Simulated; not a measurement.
# Tl8Rb2Au2, a composed functional: a self-consistent calculation at fixed positions

Program: an electronic-structure code (development build), plane waves with its own PAW datasets. The cell is a known structure type with other elements put in, at an estimated volume, with no exact symmetry. It was generated, and needn't be a real material.

## Input

Lengths are in Å, energies in eV and positions fractional. Keys for the starting density, mixing and convergence are left out.

```yaml
crystal:
  lattice:
    - [-0.11540808, 6.16026541, 0.06120796]
    - [1.44846485, -3.04308837, 6.31872833]
    - [9.96665723, -0.19084788, 0.02651607]
  atoms:
    - { symbol: Tl, position: [0.326174, 0.043109, 0.141136] }
    - { symbol: Tl, position: [0.780819, 0.965802, 0.354483] }
    - { symbol: Tl, position: [0.710826, 0.964687, 0.855846] }
    - { symbol: Tl, position: [0.204187, 0.032761, 0.646797] }
    - { symbol: Rb, position: [0.71853, 0.499634, 0.74522] }
    - { symbol: Rb, position: [0.276108, 0.511983, 0.244402] }
    - { symbol: Tl, position: [0.165709, 0.366129, 0.941352] }
    - { symbol: Tl, position: [0.289927, 0.615564, 0.570561] }
    - { symbol: Tl, position: [0.826546, 0.630324, 0.069488] }
    - { symbol: Tl, position: [0.691546, 0.373503, 0.43418] }
    - { symbol: Au, position: [0.996326, 0.010831, 0.998074] }
    - { symbol: Au, position: [0.517734, 0.016348, 0.503462] }
kpoints:
  mp_grid: { grid: [3, 3, 2], shift: [0.0, 0.5, 0.5] }
magnetization:
  spin_polarized: false
scf:
  occupations: { method: fermi_dirac, width: 0.0178 }
  lower_state_search: "off"
hamiltonian:
  pseudopotentials: { kind: paw }
  xc: { exchange: { slater: 0.52, rpbe: 0.48 }, correlation: pbesol }
basis:
  ecutwfc: 420
```

## Result

- Free energy: -122456.4668 eV per cell, -10204.7056 eV per atom (its zero depends on the PAW datasets)
- Energy extrapolated to zero smearing: -122456.4630 eV per cell
- Valence electrons: 160
- k-points at the start of the run: 9
- Spin: not polarised

Electrons near each atom are the smooth valence density's integral over a sphere (radii in Å: Tl 1.40, Rb 1.40, Au 1.40). The spheres may overlap, only waves up to 11 Å⁻¹ are summed, and the values aren't ionic charges.

| Atom | Electrons |
|---|---|
| Tl 1 | 11.41 |
| Tl 2 | 11.37 |
| Tl 3 | 11.68 |
| Tl 4 | 11.33 |
| Rb 5 | 7.48 |
| Rb 6 | 7.48 |
| Tl 7 | 11.58 |
| Tl 8 | 11.33 |
| Tl 9 | 11.42 |
| Tl 10 | 11.54 |
| Au 11 | 18.85 |
| Au 12 | 18.42 |

Long-wave Fourier components of the smooth valence density, as its integral over the cell times exp(-iG·r), in electrons:

| h k l | d, Å | Re | Im |
|---|---|---|---|
| 0 0 1 | 9.724 | 0.70 | 0.38 |
| 0 1 0 | 6.345 | 31.3 | -3.48 |
| 0 1 1 | 5.936 | 1.19 | 1.32 |
| 1 0 0 | 5.583 | -0.95 | 3.15 |
| 1 -1 0 | 5.495 | 6.05 | 2.22 |
| 1 -1 -1 | 5.077 | 42.4 | 0.08 |
| 1 0 1 | 4.968 | 41.7 | 0.83 |
| 0 0 2 | 4.862 | 35.7 | -2.50 |
| 0 1 -1 | 4.853 | 0.87 | -0.50 |
| 1 0 -1 | 4.725 | 34.6 | -3.66 |
| 1 -1 1 | 4.537 | 33.5 | 3.86 |
| 0 1 2 | 4.341 | 26.2 | -2.49 |
| 1 -1 -2 | 3.904 | 27.4 | -0.42 |
| 1 0 2 | 3.777 | -28.1 | 2.48 |

This state isn't known to be the ground state.
